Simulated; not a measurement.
# Sr2GaTaO6, a composed functional: a self-consistent calculation at fixed positions

Program: an electronic-structure code (development build), plane waves with its own PAW datasets. The cell matches entry 2100516 of the Crystallography Open Database, at 1.030 times its volume per atom.

## Input

Lengths are in Å, energies in eV and positions fractional. Keys for the starting density, mixing and convergence are left out.

```yaml
crystal:
  lattice:
    - [0.0, 5.631529, 0.0]
    - [5.631529, 0.0, 0.0]
    - [2.815765, 2.815765, -3.98719]
  atoms:
    - { symbol: Sr, position: [0.75, 0.25, 0.5] }
    - { symbol: Sr, position: [0.25, 0.75, 0.5] }
    - { symbol: Ga, position: [0.0, 0.0, 0.0] }
    - { symbol: Ta, position: [0.5, 0.5, 0.0] }
    - { symbol: O, position: [0.2499, 0.2499, 0.5002] }
    - { symbol: O, position: [0.7501, 0.7501, 0.4998] }
    - { symbol: O, position: [0.2327, 0.2671, 0.0] }
    - { symbol: O, position: [0.2671, 0.7673, 0.0] }
    - { symbol: O, position: [0.7673, 0.7329, 0.0] }
    - { symbol: O, position: [0.7329, 0.2327, 0.0] }
kpoints:
  mp_grid: { grid: [2, 2, 3], shift: [0, 0, 0] }
magnetization:
  spin_polarized: false
scf:
  occupations: { method: fermi_dirac }
hamiltonian:
  pseudopotentials: { kind: paw }
  xc: { preset: r2scan0, exx: 0.114 }
basis:
  ecutwfc: 500
```

## Result

The hybrid ran on the mesh above. Its free energy and density were then corrected to a 4×4×5 mesh, by adding the change that an r2SCAN run showed between the two meshes.

- Free energy: -24267.3021 eV per cell, -2426.7302 eV per atom (its zero depends on the PAW datasets)
- Valence electrons: 82
- k-points at the start of the run: 8
- Spin: not polarised

Electrons near each atom are the smooth valence density's integral over a sphere (radii in Å: Sr 1.40, Ga 1.40, Ta 1.40, O 0.95). The spheres may overlap, only waves up to 11 Å⁻¹ are summed, and the values aren't ionic charges.

| Atom | Electrons |
|---|---|
| Sr 1 | 8.00 |
| Sr 2 | 8.00 |
| Ga 3 | 12.70 |
| Ta 4 | 11.80 |
| O 5 | 5.80 |
| O 6 | 5.80 |
| O 7 | 5.80 |
| O 8 | 5.80 |
| O 9 | 5.80 |
| O 10 | 5.80 |

Long-wave Fourier components of the smooth valence density, as the integral over the cell of the density times exp(-iG·r), in electrons:

| h k l | d, Å | Re | Im |
|---|---|---|---|
| 0 1 0 | 4.600 | 1.56 | 0.00 |
| 0 1 1 | 4.600 | 1.56 | 0.00 |
| 1 0 0 | 4.600 | 1.56 | 0.00 |
| 1 0 1 | 4.600 | 1.56 | 0.00 |
| 0 0 1 | 3.987 | 16.7 | 0.00 |
| 1 1 1 | 3.982 | 16.4 | 0.00 |
| 1 -1 0 | 3.982 | 16.4 | 0.00 |
| 1 1 0 | 2.818 | 14.2 | 0.00 |
| 1 1 2 | 2.818 | 14.2 | 0.00 |
| 1 -1 1 | 2.818 | 14.2 | 0.00 |
| 1 -1 -1 | 2.818 | 14.2 | 0.00 |
| 0 2 1 | 2.816 | 14.8 | 0.00 |
| 2 0 1 | 2.816 | 14.8 | 0.00 |
| 0 1 2 | 2.404 | 3.16 | 0.00 |

This state isn't known to be the ground state.
